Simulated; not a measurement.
# F6PtMn, PBE +U with spin-orbit coupling: a self-consistent calculation at fixed positions

Program: an electronic-structure code (development build), plane waves with its own PAW datasets. The cell is strained, with displaced atoms. It was generated, and needn't be a real material.

## Input

Lengths are in Å, energies in eV and positions fractional. Keys for the starting density, mixing and convergence are left out.

```yaml
crystal:
  lattice:
    - [5.096777, -0.043424, 0.023673]
    - [-2.585995, 4.426723, -0.011248]
    - [0.047131, -2.936037, 4.809785]
  atoms:
    - { symbol: F, position: [0.259935, 0.892887, 0.728325] }
    - { symbol: F, position: [0.873867, 0.101855, 0.767794] }
    - { symbol: F, position: [0.608493, 0.438463, 0.754082] }
    - { symbol: F, position: [0.761794, 0.089842, 0.23169] }
    - { symbol: F, position: [0.158641, 0.904485, 0.245897] }
    - { symbol: F, position: [0.305982, 0.4987, 0.268561] }
    - { symbol: Pt, position: [0.96965, 0.964929, 0.956237] }
    - { symbol: Mn, position: [0.489177, 0.988017, 0.50957], spin: 4.5, spin_axis: [0.99995, -0.00852, 0.00464] }
kpoints:
  mp_grid: { grid: [4, 5, 4], shift: [0.0, 0.5, 0.5] }
magnetization:
  noncollinear: true
  spin_orbit: true
scf:
  occupations: { method: fermi_dirac }
hamiltonian:
  pseudopotentials: { kind: paw_fr }
  xc: pbe
  hubbard:
    projectors: all-electron-ortho-atomic
    sites: [{ species: Mn, l: d, u_eff: 3.12 }]
basis:
  ecutwfc: 420
```

## Result

- Free energy: -21300.9984 eV per cell, -2662.6248 eV per atom (its zero depends on the PAW datasets)
- Energy extrapolated to zero smearing: -21300.9801 eV per cell
- Valence electrons: 75
- k-points at the start of the run: 80
- Spin: spinor wavefunctions
- Total spin moment of the cell: about (0.8, 4.3, 2.0) μB

Electrons near each atom are the smooth valence density's integral over a sphere (radii in Å: F 0.96, Pt 1.40, Mn 1.40). The spheres may overlap, only waves up to 11 Å⁻¹ are summed, and the values aren't ionic charges. The spin moments are the program's own, under a smooth weight round each atom that overlaps its neighbours', so an atom can show some of a neighbour's spin and they needn't add up to the total.

| Atom | Electrons | Spin moment (x, y, z), μB |
|---|---|---|
| F 1 | 6.82 | 0.07, 0.40, 0.19 |
| F 2 | 6.94 | 0.04, 0.15, 0.08 |
| F 3 | 6.77 | 0.07, 0.33, 0.16 |
| F 4 | 6.74 | 0.03, 0.13, 0.06 |
| F 5 | 6.71 | 0.03, 0.18, 0.09 |
| F 6 | 6.73 | 0.05, 0.26, 0.12 |
| Pt 7 | 17.68 | 0.09, 0.25, 0.12 |
| Mn 8 | 15.37 | 0.59, 3.50, 1.65 |

Eigenvalues of the Hubbard occupation matrices (spin and orbital together):

- Mn 8 3d: 0.05 0.06 0.07 0.10 0.15 0.70 0.95 0.99 1.00 1.00

Long-wave Fourier components of the smooth valence density, as its integral over the cell times exp(-iG·r), in electrons:

| h k l | d, Å | Re | Im |
|---|---|---|---|
| 0 0 1 | 4.810 | 1.42 | 4.42 |
| 1 -1 0 | 4.238 | 0.22 | 0.82 |
| 0 1 -1 | 4.212 | 0.37 | -3.40 |
| 1 0 0 | 4.200 | 2.03 | -1.10 |
| 1 -1 1 | 3.797 | 32.3 | 3.79 |
| 0 1 0 | 3.760 | 31.5 | 1.66 |
| 1 0 -1 | 3.730 | 31.2 | 5.53 |
| 1 0 1 | 2.796 | 13.3 | 4.66 |
| 0 1 -2 | 2.790 | 11.1 | 3.22 |
| 1 -1 -1 | 2.790 | 11.8 | -2.18 |
| 1 -2 1 | 2.563 | 3.70 | 1.48 |
| 2 -1 0 | 2.548 | 7.58 | 6.55 |
| 1 1 -1 | 2.526 | 7.16 | 0.31 |
| 1 -1 2 | 2.429 | -2.73 | 6.78 |

This state isn't known to be the ground state.
